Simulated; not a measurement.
# B3NaBa4N6, r2SCAN: a self-consistent calculation at fixed positions

Program: an electronic-structure code (development build), plane waves with its own PAW datasets. The cell is strained, with displaced atoms. It was generated, and needn't be a real material.

## Input

Lengths are in Å, energies in eV and positions fractional. Keys for the starting density, mixing and convergence are left out.

```yaml
crystal:
  lattice:
    - [-4.012149, 3.997082, 4.022087]
    - [4.048259, -3.981707, 4.042822]
    - [3.991846, 3.961404, -4.006712]
  atoms:
    - { symbol: B, position: [0.007352, 0.49642, 0.491319] }
    - { symbol: B, position: [0.502901, 0.011543, 0.505312] }
    - { symbol: B, position: [0.492095, 0.4867, 0.999022] }
    - { symbol: Na, position: [0.013173, 0.998596, 0.007528] }
    - { symbol: Ba, position: [0.503171, 0.508143, 0.516762] }
    - { symbol: Ba, position: [0.505997, 0.006082, 0.997957] }
    - { symbol: Ba, position: [0.004783, 0.00146, 0.488734] }
    - { symbol: Ba, position: [0.981603, 0.480997, 0.002235] }
    - { symbol: "N", position: [0.988169, 0.325332, 0.312773] }
    - { symbol: "N", position: [0.345425, 0.022011, 0.34948] }
    - { symbol: "N", position: [0.996342, 0.66224, 0.654909] }
    - { symbol: "N", position: [0.645365, 0.978437, 0.645831] }
    - { symbol: "N", position: [0.325464, 0.347166, 0.999005] }
    - { symbol: "N", position: [0.675531, 0.669906, 0.99877] }
kpoints:
  mp_grid: { grid: [3, 3, 3], shift: [0.0, 0.0, 0.0] }
magnetization:
  spin_polarized: false
scf:
  occupations: { method: fermi_dirac }
  lower_state_search: "off"
hamiltonian:
  pseudopotentials: { kind: paw }
  xc: r2scan
basis:
  ecutwfc: 500
```

## Result

- Free energy: -28140.3098 eV per cell, -2010.0221 eV per atom (its zero depends on the PAW datasets)
- Energy extrapolated to zero smearing: -28140.3098 eV per cell
- Valence electrons: 88
- k-points at the start of the run: 14
- Spin: not polarised

Electrons near each atom are the smooth valence density's integral over a sphere (radii in Å: B 1.15, Na 1.40, Ba 1.40, N 1.02). The spheres may overlap, only waves up to 11 Å⁻¹ are summed, and the values aren't ionic charges.

| Atom | Electrons |
|---|---|
| B 1 | 4.33 |
| B 2 | 4.87 |
| B 3 | 4.35 |
| Na 4 | 8.27 |
| Ba 5 | 7.38 |
| Ba 6 | 7.36 |
| Ba 7 | 7.36 |
| Ba 8 | 7.37 |
| N 9 | 5.11 |
| N 10 | 5.14 |
| N 11 | 5.01 |
| N 12 | 5.17 |
| N 13 | 5.19 |
| N 14 | 4.93 |

Long-wave Fourier components of the smooth valence density, as the integral over the cell of the density times exp(-iG·r), in electrons:

| h k l | d, Å | Re | Im |
|---|---|---|---|
| 0 1 0 | 5.720 | 5.57 | -1.04 |
| 1 0 0 | 5.676 | 5.25 | 0.49 |
| 1 -1 0 | 5.670 | 5.85 | -0.40 |
| 1 0 -1 | 5.668 | 6.26 | 2.88 |
| 0 1 -1 | 5.654 | 5.70 | -0.24 |
| 0 0 1 | 5.642 | 5.09 | -0.66 |
| 1 1 -1 | 4.032 | 4.66 | -0.40 |
| 1 -1 -1 | 4.020 | 4.53 | 0.26 |
| 1 -1 1 | 3.979 | 5.20 | 0.36 |
| 1 1 0 | 3.295 | -7.46 | -1.49 |
| 0 2 -1 | 3.292 | -4.78 | 2.33 |
| 1 -2 0 | 3.292 | -5.75 | -2.28 |
| 0 1 1 | 3.285 | -8.20 | -1.99 |
| 2 0 -1 | 3.281 | -7.75 | 0.33 |

This state isn't known to be the ground state.
